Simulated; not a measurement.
# CH3F, PBE: a self-consistent calculation at fixed positions

Program: an electronic-structure code (development build), plane waves with its own PAW datasets. The system is an isolated atom, molecule or cluster in a periodic box.

## Input

Lengths are in Å, energies in eV and positions fractional. Keys for the starting density, mixing and convergence are left out.

```yaml
crystal:
  lattice:
    - [9.353903, 0.0, 0.0]
    - [0.0, 8.994489, 0.0]
    - [0.0, 0.0, 9.061378]
  atoms:
    - { symbol: C, position: [0.47859305, 0.487588592, 0.492483899] }
    - { symbol: H, position: [0.421300655, 0.500567489, 0.583594493] }
    - { symbol: H, position: [0.495679933, 0.580497821, 0.416405507] }
    - { symbol: H, position: [0.403383236, 0.419502179, 0.429086436] }
    - { symbol: F, position: [0.596616764, 0.422191875, 0.500746175] }
kpoints:
  mp_grid: { grid: [1, 1, 1], shift: [0.0, 0.0, 0.0] }
magnetization:
  spin_polarized: false
scf:
  occupations: { method: fixed }
  lower_state_search: "off"
hamiltonian:
  pseudopotentials: { kind: paw }
  xc: pbe
basis:
  ecutwfc: 420
```

## Result

- Free energy: -1106.0478 eV per cell, -221.2096 eV per atom (its zero depends on the PAW datasets)
- Valence electrons: 14
- k-points at the start of the run: 1
- Spin: not polarised

Electrons near each atom are the smooth valence density's integral over a sphere (radii in Å: C 1.06, H 0.66, F 0.96). The spheres may overlap, only waves up to 11 Å⁻¹ are summed, and the values aren't ionic charges.

| Atom | Electrons |
|---|---|
| C 1 | 5.49 |
| H 2 | 1.02 |
| H 3 | 0.88 |
| H 4 | 0.90 |
| F 5 | 6.98 |

Long-wave Fourier components of the smooth valence density, as its integral over the cell times exp(-iG·r), in electrons:

| h k l | d, Å | Re | Im |
|---|---|---|---|
| 1 0 0 | 9.354 | -11.9 | 2.46 |
| 0 0 1 | 9.061 | -13.1 | -0.55 |
| 0 1 0 | 8.995 | -12.3 | -3.53 |
| 1 0 1 | 6.508 | 11.0 | -2.00 |
| 1 0 -1 | 6.508 | 11.2 | -3.02 |
| 1 1 0 | 6.483 | 12.0 | 0.74 |
| 1 -1 0 | 6.483 | 8.94 | -4.78 |
| 0 1 1 | 6.384 | 11.5 | 3.85 |
| 0 1 -1 | 6.384 | 11.5 | 2.99 |
| 1 1 1 | 5.273 | -11.3 | -0.91 |
| 1 1 -1 | 5.273 | -11.3 | -0.32 |
| 1 -1 1 | 5.273 | -8.17 | 4.25 |
| 1 -1 -1 | 5.273 | -8.36 | 5.27 |
| 2 0 0 | 4.677 | 6.76 | -3.56 |

This state isn't known to be the ground state.
